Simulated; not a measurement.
# Se4As2Ag2, r2SCAN: a self-consistent calculation at fixed positions

Program: an electronic-structure code (development build), plane waves with its own PAW datasets. The cell is a known structure type with other elements put in, then strained and with its atoms displaced. It was generated, and needn't be a real material.

## Input

Lengths are in Å, energies in eV and positions fractional. Keys for the starting density, mixing and convergence are left out.

```yaml
crystal:
  lattice:
    - [0.137274, 8.072063, 0.101313]
    - [8.248955, 0.137274, -0.125014]
    - [4.290269, 4.025933, -6.052416]
  atoms:
    - { symbol: Se, position: [0.783931, 0.737427, 0.415845] }
    - { symbol: Se, position: [0.517816, 0.005835, 0.956711] }
    - { symbol: As, position: [0.014327, 0.941104, 0.997282] }
    - { symbol: As, position: [0.765978, 0.209647, 0.48262] }
    - { symbol: Ag, position: [0.575266, 0.564153, 0.921838] }
    - { symbol: Ag, position: [0.362075, 0.78297, 0.382624] }
    - { symbol: Se, position: [0.209335, 0.220798, 0.551161] }
    - { symbol: Se, position: [0.978675, 0.428814, 0.072467] }
kpoints:
  mp_grid: { grid: [3, 3, 3], shift: [0.0, 0.5, 0.5] }
magnetization:
  spin_polarized: false
scf:
  occupations: { method: fermi_dirac }
  lower_state_search: "off"
hamiltonian:
  pseudopotentials: { kind: paw }
  xc: r2scan
basis:
  ecutwfc: 500
```

## Result

- Free energy: -46840.5305 eV per cell, -5855.0663 eV per atom (its zero depends on the PAW datasets)
- Energy extrapolated to zero smearing: -46840.4635 eV per cell
- Valence electrons: 132
- k-points at the start of the run: 14
- Spin: not polarised

Electrons near each atom are the smooth valence density's integral over a sphere (radii in Å: Se 1.40, As 1.40, Ag 1.40). The spheres may overlap, only waves up to 11 Å⁻¹ are summed, and the values aren't ionic charges.

| Atom | Electrons |
|---|---|
| Se 1 | 14.74 |
| Se 2 | 14.74 |
| As 3 | 13.44 |
| As 4 | 13.44 |
| Ag 5 | 17.68 |
| Ag 6 | 17.78 |
| Se 7 | 14.66 |
| Se 8 | 14.73 |

Long-wave Fourier components of the smooth valence density, as the integral over the cell of the density times exp(-iG·r), in electrons:

| h k l | d, Å | Re | Im |
|---|---|---|---|
| 0 1 1 | 6.911 | 9.48 | 7.47 |
| 1 0 0 | 6.790 | -4.96 | 10.7 |
| 0 1 0 | 6.708 | 6.79 | 8.72 |
| 1 0 1 | 6.627 | 0.66 | -3.86 |
| 0 0 1 | 6.037 | 3.16 | -9.88 |
| 1 1 1 | 5.866 | -2.07 | 0.66 |
| 1 -1 0 | 5.669 | 1.49 | 7.89 |
| 1 -1 -1 | 4.218 | -7.05 | -26.1 |
| 1 1 2 | 4.215 | 5.28 | 9.25 |
| 1 1 0 | 4.200 | -6.32 | -27.6 |
| 0 2 1 | 4.121 | 93.2 | 31.5 |
| 1 -1 1 | 4.051 | 3.40 | 8.52 |
| 2 0 1 | 4.033 | 98.1 | -16.8 |
| 0 1 2 | 3.663 | -27.1 | -3.49 |

This state isn't known to be the ground state.
